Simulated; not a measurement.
# AgBe, PBE: a self-consistent calculation at fixed positions

Program: an electronic-structure code (development build), plane waves with its own PAW datasets. The cell is a known structure type with other elements put in, at an estimated volume. It was generated, and needn't be a real material.

## Input

Lengths are in Å, energies in eV and positions fractional. Keys for the starting density, mixing and convergence are left out.

```yaml
crystal:
  lattice:
    - [3.005447, 0.0, 0.0]
    - [0.0, 3.005447, 0.0]
    - [0.0, 0.0, 3.005447]
  atoms:
    - { symbol: Ag, position: [0.0, 0.0, 0.0] }
    - { symbol: Be, position: [0.5, 0.5, 0.5] }
kpoints:
  mp_grid: { grid: [6, 6, 6], shift: [0.5, 0.5, 0.5] }
magnetization:
  spin_polarized: false
scf:
  occupations: { method: cold, width: 0.0132 }
  lower_state_search: "off"
hamiltonian:
  pseudopotentials: { kind: paw }
  xc: pbe
basis:
  ecutwfc: 420
```

## Result

- Free energy: -7683.0242 eV per cell, -3841.5121 eV per atom (its zero depends on the PAW datasets)
- Energy extrapolated to zero smearing: -7683.0241 eV per cell
- Valence electrons: 21
- k-points at the start of the run: 10
- Spin: not polarised

Electrons near each atom are the smooth valence density's integral over a sphere (radii in Å: Ag 1.40, Be 1.31). The spheres may overlap, only waves up to 11 Å⁻¹ are summed, and the values aren't ionic charges.

| Atom | Electrons |
|---|---|
| Ag 1 | 18.20 |
| Be 2 | 1.69 |

Long-wave Fourier components of the smooth valence density, as its integral over the cell times exp(-iG·r), in electrons:

| h k l | d, Å | Re | Im |
|---|---|---|---|
| 0 0 1 | 3.005 | 12.1 | 0.00 |
| 0 1 0 | 3.005 | 12.1 | 0.00 |
| 1 0 0 | 3.005 | 12.1 | 0.00 |
| 0 1 1 | 2.125 | 9.03 | 0.00 |
| 0 1 -1 | 2.125 | 9.03 | 0.00 |
| 1 0 1 | 2.125 | 9.03 | 0.00 |
| 1 0 -1 | 2.125 | 9.03 | 0.00 |
| 1 1 0 | 2.125 | 9.03 | 0.00 |
| 1 -1 0 | 2.125 | 9.03 | 0.00 |
| 1 1 1 | 1.735 | 6.75 | 0.00 |
| 1 1 -1 | 1.735 | 6.75 | 0.00 |
| 1 -1 1 | 1.735 | 6.75 | 0.00 |
| 1 -1 -1 | 1.735 | 6.75 | 0.00 |
| 0 0 2 | 1.503 | 5.01 | 0.00 |

This state isn't known to be the ground state.
